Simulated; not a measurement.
# VSrO3, HSE06: a self-consistent calculation at fixed positions

Program: an electronic-structure code (development build), plane waves with its own PAW datasets. The cell is a known structure type with other elements put in, at an estimated volume. It was generated, and needn't be a real material.

## Input

Lengths are in Å, energies in eV and positions fractional. Keys for the starting density, mixing and convergence are left out.

```yaml
crystal:
  lattice:
    - [4.050418, 0.0, 0.0]
    - [0.0, 4.050418, 0.0]
    - [0.0, 0.0, 4.050418]
  atoms:
    - { symbol: V, position: [0.0, 0.0, 0.0], spin: 2.0 }
    - { symbol: Sr, position: [0.5, 0.5, 0.5] }
    - { symbol: O, position: [0.5, 0.0, 0.0] }
    - { symbol: O, position: [0.0, 0.5, 0.0] }
    - { symbol: O, position: [0.0, 0.0, 0.5] }
kpoints:
  mp_grid: { grid: [5, 5, 5], shift: [0, 0, 0] }
magnetization:
  spin_polarized: true
scf:
  occupations: { method: fermi_dirac, width: 0.1406 }
hamiltonian:
  pseudopotentials: { kind: paw }
  xc: hse06
basis:
  ecutwfc: 420
```

## Result

- Free energy: -8165.2222 eV per cell, -1633.0444 eV per atom (its zero depends on the PAW datasets)
- Energy extrapolated to zero smearing: -8165.2203 eV per cell
- Valence electrons: 41
- k-points at the start of the run: 10
- Spin: collinear
- Total spin moment of the cell: about 1.0 μB

Electrons near each atom are the smooth valence density's integral over a sphere (radii in Å: V 1.40, Sr 1.40, O 0.95). The spheres may overlap, only waves up to 11 Å⁻¹ are summed, and the values aren't ionic charges. The spin moments are the program's own, from other spheres that don't overlap.

| Atom | Electrons | Spin moment, μB |
|---|---|---|
| V 1 | 12.47 | 0.87 |
| Sr 2 | 7.96 | 0.00 |
| O 3 | 5.68 | -0.01 |
| O 4 | 5.68 | -0.01 |
| O 5 | 5.68 | -0.01 |

Long-wave Fourier components of the smooth valence density, as its integral over the cell times exp(-iG·r), in electrons:

| h k l | d, Å | Re | Im |
|---|---|---|---|
| 0 0 1 | 4.050 | 8.67 | 0.00 |
| 0 1 0 | 4.050 | 8.67 | 0.00 |
| 1 0 0 | 4.050 | 8.67 | 0.00 |
| 0 1 1 | 2.864 | 7.81 | 0.00 |
| 0 1 -1 | 2.864 | 7.70 | 0.00 |
| 1 0 1 | 2.864 | 7.70 | 0.00 |
| 1 0 -1 | 2.864 | 7.81 | 0.00 |
| 1 1 0 | 2.864 | 7.81 | 0.00 |
| 1 -1 0 | 2.864 | 7.70 | 0.00 |
| 1 1 1 | 2.338 | -7.62 | 0.00 |
| 1 1 -1 | 2.338 | -7.62 | 0.00 |
| 1 -1 1 | 2.338 | -7.71 | 0.00 |
| 1 -1 -1 | 2.338 | -7.62 | 0.00 |
| 0 0 2 | 2.025 | 17.2 | 0.00 |

This state isn't known to be the ground state. A hybrid can settle in a wrong state on a partly filled d or f shell, so these values are doubtful.
